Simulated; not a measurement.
# Sr2Pt6Al4, r2SCAN: a self-consistent calculation at fixed positions

Program: an electronic-structure code (development build), plane waves with its own PAW datasets. The cell is strained, with displaced atoms. It was generated, and needn't be a real material.

## Input

Lengths are in Å, energies in eV and positions fractional. Keys for the starting density, mixing and convergence are left out.

```yaml
crystal:
  lattice:
    - [5.661549, 0.083926, 0.165742]
    - [-2.758092, 4.920502, -0.061014]
    - [0.227933, 0.034708, 7.472608]
  atoms:
    - { symbol: Sr, position: [0.012959, 0.039277, 0.992311] }
    - { symbol: Sr, position: [0.988643, 0.993586, 0.487491] }
    - { symbol: Pt, position: [0.524187, 0.050246, 0.24442] }
    - { symbol: Pt, position: [0.465881, 0.927963, 0.770392] }
    - { symbol: Pt, position: [0.426541, 0.425637, 0.268917] }
    - { symbol: Pt, position: [0.491505, 0.505209, 0.742886] }
    - { symbol: Pt, position: [0.030242, 0.552428, 0.263854] }
    - { symbol: Pt, position: [0.996256, 0.550479, 0.75803] }
    - { symbol: Al, position: [0.632312, 0.334588, 0.036703] }
    - { symbol: Al, position: [0.696871, 0.317598, 0.495454] }
    - { symbol: Al, position: [0.343564, 0.66642, 0.00965] }
    - { symbol: Al, position: [0.275473, 0.663991, 0.51662] }
kpoints:
  mp_grid: { grid: [4, 4, 3], shift: [0.5, 0.5, 0.5] }
magnetization:
  spin_polarized: false
scf:
  occupations: { method: fermi_dirac, width: 0.0154 }
  lower_state_search: "off"
hamiltonian:
  pseudopotentials: { kind: paw }
  xc: r2scan
basis:
  ecutwfc: 500
```

## Result

- Free energy: -84499.9514 eV per cell, -7041.6626 eV per atom (its zero depends on the PAW datasets)
- Energy extrapolated to zero smearing: -84499.9500 eV per cell
- Valence electrons: 140
- k-points at the start of the run: 24
- Spin: not polarised

Electrons near each atom are the smooth valence density's integral over a sphere (radii in Å: Sr 1.40, Pt 1.40, Al 1.40). The spheres may overlap, only waves up to 11 Å⁻¹ are summed, and the values aren't ionic charges.

| Atom | Electrons |
|---|---|
| Sr 1 | 8.11 |
| Sr 2 | 8.14 |
| Pt 3 | 17.50 |
| Pt 4 | 17.46 |
| Pt 5 | 17.45 |
| Pt 6 | 17.26 |
| Pt 7 | 17.36 |
| Pt 8 | 17.34 |
| Al 9 | 3.16 |
| Al 10 | 2.70 |
| Al 11 | 2.99 |
| Al 12 | 3.12 |

Long-wave Fourier components of the smooth valence density, as its integral over the cell times exp(-iG·r), in electrons:

| h k l | d, Å | Re | Im |
|---|---|---|---|
| 0 0 1 | 7.463 | -0.64 | -0.72 |
| 1 0 0 | 4.974 | -16.5 | -11.1 |
| 0 1 0 | 4.961 | -17.9 | 3.57 |
| 1 -1 0 | 4.851 | -17.5 | -3.53 |
| 1 0 1 | 4.250 | -4.55 | -1.31 |
| 1 -1 1 | 4.158 | -7.40 | 1.90 |
| 0 1 1 | 4.146 | -12.6 | -3.04 |
| 0 1 -1 | 4.117 | 21.3 | 1.90 |
| 1 0 -1 | 4.035 | 1.31 | 0.56 |
| 1 -1 -1 | 3.982 | 1.33 | 0.31 |
| 0 0 2 | 3.731 | -60.8 | 8.48 |
| 1 0 2 | 3.069 | 31.0 | 8.80 |
| 1 -1 2 | 3.028 | 28.3 | 2.55 |
| 0 1 2 | 2.993 | 27.7 | -5.52 |

This state isn't known to be the ground state.
